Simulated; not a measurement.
# Ga2I2, r2SCAN: a self-consistent calculation at fixed positions

Program: an electronic-structure code (development build), plane waves with its own PAW datasets. The cell is a known structure type with other elements put in, at an estimated volume. It was generated, and needn't be a real material.

## Input

Lengths are in Å, energies in eV and positions fractional. Keys for the starting density, mixing and convergence are left out.

```yaml
crystal:
  lattice:
    - [4.281112, 0.0, 0.0]
    - [2.140556, -6.035788, 0.0]
    - [0.0, 0.0, -4.90618]
  atoms:
    - { symbol: Ga, position: [0.392, 0.216, 0.75] }
    - { symbol: Ga, position: [0.608, 0.784, 0.25] }
    - { symbol: I, position: [0.1333, 0.7334, 0.75] }
    - { symbol: I, position: [0.8667, 0.2666, 0.25] }
kpoints:
  mp_grid: { grid: [5, 3, 4], shift: [0.0, 0.0, 0.5] }
magnetization:
  spin_polarized: false
scf:
  occupations: { method: fermi_dirac }
  lower_state_search: "off"
hamiltonian:
  pseudopotentials: { kind: paw }
  xc: r2scan
basis:
  ecutwfc: 500
```

## Result

- Free energy: -22637.6934 eV per cell, -5659.4233 eV per atom (its zero depends on the PAW datasets)
- Energy extrapolated to zero smearing: -22637.6934 eV per cell
- Valence electrons: 60
- k-points at the start of the run: 16
- Spin: not polarised

Electrons near each atom are the smooth valence density's integral over a sphere (radii in Å: Ga 1.40, I 1.40). The spheres may overlap, only waves up to 11 Å⁻¹ are summed, and the values aren't ionic charges.

| Atom | Electrons |
|---|---|
| Ga 1 | 11.55 |
| Ga 2 | 11.55 |
| I 3 | 15.09 |
| I 4 | 15.09 |

Long-wave Fourier components of the smooth valence density, as the integral over the cell of the density times exp(-iG·r), in electrons:

| h k l | d, Å | Re | Im |
|---|---|---|---|
| 0 1 0 | 6.036 | 1.85 | 0.00 |
| 1 0 0 | 4.035 | 0.66 | 0.00 |
| 1 1 0 | 4.035 | 0.66 | 0.00 |
| 0 1 1 | 3.807 | -4.36 | 0.00 |
| 0 1 -1 | 3.807 | 4.36 | 0.00 |
| 1 0 1 | 3.116 | 27.1 | 0.00 |
| 1 0 -1 | 3.116 | -27.1 | 0.00 |
| 1 1 1 | 3.116 | -27.1 | 0.00 |
| 1 1 -1 | 3.116 | 27.1 | 0.00 |
| 0 2 0 | 3.018 | -36.3 | 0.00 |
| 1 2 0 | 2.932 | -8.05 | 0.00 |
| 1 -1 0 | 2.932 | -8.05 | 0.00 |
| 0 2 1 | 2.571 | 10.5 | 0.00 |
| 0 2 -1 | 2.571 | -10.5 | 0.00 |

This state isn't known to be the ground state.
